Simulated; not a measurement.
# BaMg2Li2Sb2, r2SCAN: a self-consistent calculation at fixed positions

Program: an electronic-structure code (development build), plane waves with its own PAW datasets. The cell is a known structure type with other elements put in, then strained and with its atoms displaced. It was generated, and needn't be a real material.

## Input

Lengths are in Å, energies in eV and positions fractional. Keys for the starting density, mixing and convergence are left out.

```yaml
crystal:
  lattice:
    - [4.770933, -0.01724, -0.001213]
    - [-2.400397, 4.096812, -3.2e-05]
    - [0.007659, -2.726853, 9.048019]
  atoms:
    - { symbol: Ba, position: [0.025312, 0.988931, 0.991315] }
    - { symbol: Mg, position: [0.870517, 0.756875, 0.597686] }
    - { symbol: Mg, position: [0.167692, 0.299448, 0.410487] }
    - { symbol: Li, position: [0.478956, 0.889363, 0.281207] }
    - { symbol: Li, position: [0.591023, 0.147815, 0.725885] }
    - { symbol: Sb, position: [0.734988, 0.527394, 0.281972] }
    - { symbol: Sb, position: [0.253149, 0.48234, 0.728388] }
kpoints:
  mp_grid: { grid: [5, 5, 2], shift: [0.0, 0.0, 0.5] }
magnetization:
  spin_polarized: false
scf:
  occupations: { method: gaussian, width: 0.0158 }
  lower_state_search: "off"
hamiltonian:
  pseudopotentials: { kind: paw }
  xc: r2scan
basis:
  ecutwfc: 500
```

## Result

- Free energy: -23229.7973 eV per cell, -3318.5425 eV per atom (its zero depends on the PAW datasets)
- Energy extrapolated to zero smearing: -23229.7971 eV per cell
- Valence electrons: 66
- k-points at the start of the run: 25
- Spin: not polarised

Electrons near each atom are the smooth valence density's integral over a sphere (radii in Å: Ba 1.40, Mg 1.40, Li 1.40, Sb 1.40). The spheres may overlap, only waves up to 11 Å⁻¹ are summed, and the values aren't ionic charges.

| Atom | Electrons |
|---|---|
| Ba 1 | 7.39 |
| Mg 2 | 8.91 |
| Mg 3 | 8.91 |
| Li 4 | 2.80 |
| Li 5 | 2.77 |
| Sb 6 | 13.27 |
| Sb 7 | 13.26 |

Long-wave Fourier components of the smooth valence density, as its integral over the cell times exp(-iG·r), in electrons:

| h k l | d, Å | Re | Im |
|---|---|---|---|
| 0 0 1 | 9.048 | -12.7 | 1.06 |
| 0 0 2 | 4.524 | -14.1 | 1.96 |
| 1 -1 0 | 4.087 | 17.1 | 0.15 |
| 1 0 0 | 4.061 | 9.33 | -1.10 |
| 0 1 -1 | 4.043 | 12.6 | -1.19 |
| 1 -1 1 | 3.954 | -17.5 | -2.10 |
| 1 0 -1 | 3.932 | -14.8 | -2.92 |
| 0 1 0 | 3.914 | -15.5 | 1.02 |
| 1 -1 -1 | 3.531 | 7.10 | -0.47 |
| 1 0 1 | 3.513 | 9.72 | 1.90 |
| 0 1 -2 | 3.502 | 8.08 | 2.46 |
| 1 -1 2 | 3.288 | 3.81 | -0.89 |
| 1 0 -2 | 3.276 | 6.48 | -0.28 |
| 0 1 1 | 3.265 | 5.64 | 1.10 |

This state isn't known to be the ground state.
